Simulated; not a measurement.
# SrSb2O6, PBE with spin-orbit coupling: a self-consistent calculation at fixed positions

Program: an electronic-structure code (development build), plane waves with its own PAW datasets. The cell is strained, with displaced atoms. It was generated, and needn't be a real material.

## Input

Lengths are in Å, energies in eV and positions fractional. Keys for the starting density, mixing and convergence are left out.

```yaml
crystal:
  lattice:
    - [2.605156, 4.622713, 0.099988]
    - [-2.615634, 4.628763, 0.001055]
    - [0.100687, 0.059372, 5.312044]
  atoms:
    - { symbol: Sr, position: [0.980248, 0.037297, 0.02635] }
    - { symbol: Sb, position: [0.352564, 0.358287, 0.495651] }
    - { symbol: Sb, position: [0.642637, 0.670488, 0.482688] }
    - { symbol: O, position: [0.36084, 0.637579, 0.3026] }
    - { symbol: O, position: [0.016676, 0.352399, 0.329975] }
    - { symbol: O, position: [0.603966, 0.030989, 0.301988] }
    - { symbol: O, position: [0.00238, 0.651639, 0.691711] }
    - { symbol: O, position: [0.626657, 0.389758, 0.647779] }
    - { symbol: O, position: [0.410893, 0.979181, 0.714356] }
kpoints:
  mp_grid: { grid: [4, 4, 4], shift: [0.5, 0.0, 0.0] }
magnetization:
  noncollinear: true
  spin_orbit: true
scf:
  occupations: { method: methfessel_paxton, width: 0.0849 }
hamiltonian:
  pseudopotentials: { kind: paw_fr }
  xc: pbe
basis:
  ecutwfc: 420
```

## Result

- Free energy: -19921.3629 eV per cell, -2213.4848 eV per atom (its zero depends on the PAW datasets)
- Energy extrapolated to zero smearing: -19921.3629 eV per cell
- Valence electrons: 76
- k-points at the start of the run: 32
- Spin: spinor wavefunctions, with every site's spin moment under 0.01 μB

Electrons near each atom are the smooth valence density's integral over a sphere (radii in Å: Sr 1.40, Sb 1.40, O 0.95). The spheres may overlap, only waves up to 11 Å⁻¹ are summed, and the values aren't ionic charges.

| Atom | Electrons |
|---|---|
| Sr 1 | 8.03 |
| Sb 2 | 14.81 |
| Sb 3 | 14.55 |
| O 4 | 5.95 |
| O 5 | 5.79 |
| O 6 | 5.86 |
| O 7 | 5.71 |
| O 8 | 6.07 |
| O 9 | 5.76 |

Long-wave Fourier components of the smooth valence density, as its integral over the cell times exp(-iG·r), in electrons:

| h k l | d, Å | Re | Im |
|---|---|---|---|
| 0 0 1 | 5.308 | -29.5 | -3.07 |
| 1 1 0 | 4.625 | -4.16 | 0.41 |
| 0 1 0 | 4.550 | -9.18 | -0.01 |
| 1 0 0 | 4.539 | -12.3 | 0.06 |
| 1 0 1 | 3.527 | 17.8 | -0.02 |
| 1 1 1 | 3.526 | 10.6 | -2.49 |
| 0 1 -1 | 3.493 | 21.3 | -0.76 |
| 1 1 -1 | 3.449 | 12.0 | 0.44 |
| 0 1 1 | 3.417 | 16.6 | -0.94 |
| 1 0 -1 | 3.377 | 18.5 | -0.22 |
| 1 2 0 | 2.658 | 5.43 | -2.28 |
| 0 0 2 | 2.654 | 2.71 | 0.84 |
| 2 1 0 | 2.651 | 9.69 | -0.29 |
| 1 -1 0 | 2.609 | 6.78 | 3.35 |

This state isn't known to be the ground state.
